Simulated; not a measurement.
# K2F6Cu2, PBE: a self-consistent calculation at fixed positions

Program: an electronic-structure code (development build), plane waves with its own PAW datasets. The cell matches entry 1533536 of the Crystallography Open Database, at 1.007 times its volume per atom.

## Input

Lengths are in Å, energies in eV and positions fractional. Keys for the starting density, mixing and convergence are left out.

```yaml
crystal:
  lattice:
    - [-2.938353, 2.938353, 3.93247]
    - [2.938353, -2.938353, 3.93247]
    - [2.938353, 2.938353, -3.93247]
  atoms:
    - { symbol: K, position: [0.0, 0.0, 0.0] }
    - { symbol: K, position: [0.5, 0.5, 0.0] }
    - { symbol: F, position: [0.72768, 0.22768, 0.95536] }
    - { symbol: F, position: [0.22768, 0.27232, 0.5] }
    - { symbol: F, position: [0.27232, 0.77232, 0.04464] }
    - { symbol: F, position: [0.77232, 0.72768, 0.5] }
    - { symbol: Cu, position: [0.5, 0.0, 0.5] }
    - { symbol: Cu, position: [0.0, 0.5, 0.5] }
    - { symbol: F, position: [0.75, 0.25, 0.5] }
    - { symbol: F, position: [0.25, 0.75, 0.5] }
kpoints:
  mp_grid: { grid: [4, 4, 4], shift: [0.5, 0.5, 0.5] }
magnetization:
  spin_polarized: false
scf:
  occupations: { method: fermi_dirac }
  lower_state_search: "off"
hamiltonian:
  pseudopotentials: { kind: paw }
  xc: pbe
basis:
  ecutwfc: 420
```

## Result

- Free energy: -21173.6416 eV per cell, -2117.3642 eV per atom (its zero depends on the PAW datasets)
- Energy extrapolated to zero smearing: -21173.5947 eV per cell
- Valence electrons: 98
- k-points at the start of the run: 11
- Spin: not polarised

Electrons near each atom are the smooth valence density's integral over a sphere (radii in Å: K 1.40, F 0.96, Cu 1.40). The spheres may overlap, only waves up to 11 Å⁻¹ are summed, and the values aren't ionic charges.

| Atom | Electrons |
|---|---|
| K 1 | 8.51 |
| K 2 | 8.51 |
| F 3 | 6.79 |
| F 4 | 6.79 |
| F 5 | 6.79 |
| F 6 | 6.79 |
| Cu 7 | 18.94 |
| Cu 8 | 18.94 |
| F 9 | 6.68 |
| F 10 | 6.68 |

Long-wave Fourier components of the smooth valence density, as its integral over the cell times exp(-iG·r), in electrons:

| h k l | d, Å | Re | Im |
|---|---|---|---|
| 0 0 1 | 4.155 | -32.3 | 0.00 |
| 1 -1 0 | 4.155 | -32.3 | 0.00 |
| 1 1 -1 | 3.933 | 56.6 | 0.00 |
| 1 -1 -1 | 2.938 | 28.4 | 0.00 |
| 1 -1 1 | 2.938 | 28.4 | 0.00 |
| 0 2 -1 | 2.856 | -8.05 | 0.00 |
| 1 1 0 | 2.856 | -8.05 | 0.00 |
| 1 1 -2 | 2.856 | -8.05 | 0.00 |
| 2 0 -1 | 2.856 | -8.05 | 0.00 |
| 0 1 1 | 2.493 | 5.35 | 0.00 |
| 1 -2 0 | 2.493 | -5.35 | 0.00 |
| 2 -1 -1 | 2.493 | -5.35 | 0.00 |
| 0 1 -2 | 2.493 | -5.35 | 0.00 |
| 1 0 1 | 2.493 | -5.35 | 0.00 |

This state isn't known to be the ground state.
